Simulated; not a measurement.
# Fe4As4Se4, r2SCAN: a self-consistent calculation at fixed positions

Program: an electronic-structure code (development build), plane waves with its own PAW datasets. The cell is a known structure type with other elements put in, at an estimated volume. It was generated, and needn't be a real material.

## Input

Lengths are in Å, energies in eV and positions fractional. Keys for the starting density, mixing and convergence are left out.

```yaml
crystal:
  lattice:
    - [5.992981, 0.0, 0.0]
    - [0.0, 5.92099, 0.0]
    - [-2.288361, 0.0, 5.585137]
  atoms:
    - { symbol: Fe, position: [0.272, 0.0, 0.289] }
    - { symbol: Fe, position: [0.728, 0.0, 0.711] }
    - { symbol: Fe, position: [0.275, 0.502, 0.787] }
    - { symbol: Fe, position: [0.725, 0.498, 0.213] }
    - { symbol: As, position: [0.154, 0.371, 0.363] }
    - { symbol: As, position: [0.846, 0.629, 0.637] }
    - { symbol: As, position: [0.155, 0.129, 0.863] }
    - { symbol: As, position: [0.845, 0.871, 0.137] }
    - { symbol: Se, position: [0.346, 0.63, 0.175] }
    - { symbol: Se, position: [0.654, 0.37, 0.825] }
    - { symbol: Se, position: [0.343, 0.869, 0.675] }
    - { symbol: Se, position: [0.657, 0.131, 0.325] }
kpoints:
  mp_grid: { grid: [3, 3, 3], shift: [0.0, 0.0, 0.0] }
magnetization:
  spin_polarized: false
scf:
  occupations: { method: tetrahedron }
  lower_state_search: "off"
hamiltonian:
  pseudopotentials: { kind: paw }
  xc: r2scan
basis:
  ecutwfc: 500
```

## Result

- Free energy: -59316.3175 eV per cell, -4943.0265 eV per atom (its zero depends on the PAW datasets)
- Valence electrons: 188
- k-points at the start of the run: 14
- Spin: not polarised

Electrons near each atom are the smooth valence density's integral over a sphere (radii in Å: Fe 1.40, As 1.40, Se 1.40). The spheres may overlap, only waves up to 11 Å⁻¹ are summed, and the values aren't ionic charges.

| Atom | Electrons |
|---|---|
| Fe 1 | 16.10 |
| Fe 2 | 16.10 |
| Fe 3 | 16.13 |
| Fe 4 | 16.13 |
| As 5 | 14.14 |
| As 6 | 14.14 |
| As 7 | 14.14 |
| As 8 | 14.14 |
| Se 9 | 15.29 |
| Se 10 | 15.29 |
| Se 11 | 15.29 |
| Se 12 | 15.29 |

Long-wave Fourier components of the smooth valence density, as its integral over the cell times exp(-iG·r), in electrons:

| h k l | d, Å | Re | Im |
|---|---|---|---|
| 0 1 0 | 5.921 | -0.13 | 0.00 |
| 0 0 1 | 5.585 | -0.35 | 0.00 |
| 1 0 0 | 5.546 | -10.2 | 0.00 |
| 1 0 -1 | 4.994 | -0.68 | 0.00 |
| 0 1 1 | 4.063 | -7.38 | 0.00 |
| 0 1 -1 | 4.063 | -6.54 | 0.00 |
| 1 1 0 | 4.048 | 3.54 | 0.00 |
| 1 -1 0 | 4.048 | -2.04 | 0.00 |
| 1 1 -1 | 3.817 | 27.1 | 0.00 |
| 1 -1 -1 | 3.817 | 26.8 | 0.00 |
| 1 0 1 | 3.351 | -0.02 | 0.00 |
| 1 0 -2 | 2.991 | -7.60 | 0.00 |
| 2 0 -1 | 2.973 | 1.15 | 0.00 |
| 0 2 0 | 2.961 | 40.5 | 0.00 |

This state isn't known to be the ground state.
